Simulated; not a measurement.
# Pb2Cl2F2Bi, HSE06: a self-consistent calculation at fixed positions

Program: an electronic-structure code (development build), plane waves with its own PAW datasets. The cell is a crystal's, with a point defect. It was generated, and needn't be a real material.

## Input

Lengths are in Å, energies in eV and positions fractional. Keys for the starting density, mixing and convergence are left out.

```yaml
crystal:
  lattice:
    - [4.505779, -0.030875, 0.040032]
    - [-0.030875, 4.251054, -0.174814]
    - [0.07057, -0.308169, 7.831615]
  atoms:
    - { symbol: Pb, position: [0.015818, 0.514876, 0.194654] }
    - { symbol: Pb, position: [0.451359, 0.029341, 0.74469] }
    - { symbol: Cl, position: [0.003052, 0.498724, 0.652601] }
    - { symbol: Cl, position: [0.464072, 0.008944, 0.341409] }
    - { symbol: F, position: [0.481679, 0.521185, 0.028338] }
    - { symbol: F, position: [0.982887, 0.012783, 0.998396] }
    - { symbol: Bi, position: [0.508394, 0.44292, 0.507395] }
kpoints:
  mp_grid: { grid: [3, 3, 1], shift: [0, 0, 0] }
magnetization:
  spin_polarized: false
scf:
  occupations: { method: fermi_dirac, width: 0.1021 }
hamiltonian:
  pseudopotentials: { kind: paw }
  xc: hse06
total_charge: -1
basis:
  ecutwfc: 420
```

## Result

The hybrid ran on the mesh above. Its free energy and density were then corrected to a 4×4×3 mesh, by adding the change that a PBE run showed between the two meshes.

- Free energy: -39983.7392 eV per cell, -5711.9627 eV per atom (its zero depends on the PAW datasets)
- Valence electrons: 72
- k-points at the start of the run: 5
- Spin: not polarised

Electrons near each atom are the smooth valence density's integral over a sphere (radii in Å: Pb 1.40, Cl 1.28, F 0.96, Bi 1.40). The spheres may overlap, only waves up to 11 Å⁻¹ are summed, and the values aren't ionic charges.

| Atom | Electrons |
|---|---|
| Pb 1 | 11.82 |
| Pb 2 | 12.11 |
| Cl 3 | 6.43 |
| Cl 4 | 6.57 |
| F 5 | 6.69 |
| F 6 | 6.68 |
| Bi 7 | 13.44 |

Long-wave Fourier components of the smooth valence density, as its integral over the cell times exp(-iG·r), in electrons:

| h k l | d, Å | Re | Im |
|---|---|---|---|
| 0 0 1 | 7.811 | -2.99 | 0.18 |
| 1 0 0 | 4.505 | -10.7 | -4.79 |
| 0 1 0 | 4.241 | -10.0 | -4.50 |
| 1 0 1 | 3.932 | 14.4 | -9.54 |
| 0 0 2 | 3.906 | 2.00 | -9.61 |
| 1 0 -1 | 3.874 | 12.2 | 9.07 |
| 0 1 -1 | 3.859 | 3.63 | -6.50 |
| 0 1 1 | 3.608 | 8.46 | 14.5 |
| 1 -1 0 | 3.108 | -3.30 | -5.40 |
| 1 1 0 | 3.068 | -3.33 | 2.38 |
| 0 1 -2 | 2.995 | -9.15 | -14.9 |
| 1 0 2 | 2.976 | -6.00 | -4.13 |
| 1 -1 1 | 2.961 | 8.04 | 5.94 |
| 1 0 -2 | 2.926 | -5.62 | 11.0 |

This state isn't known to be the ground state.
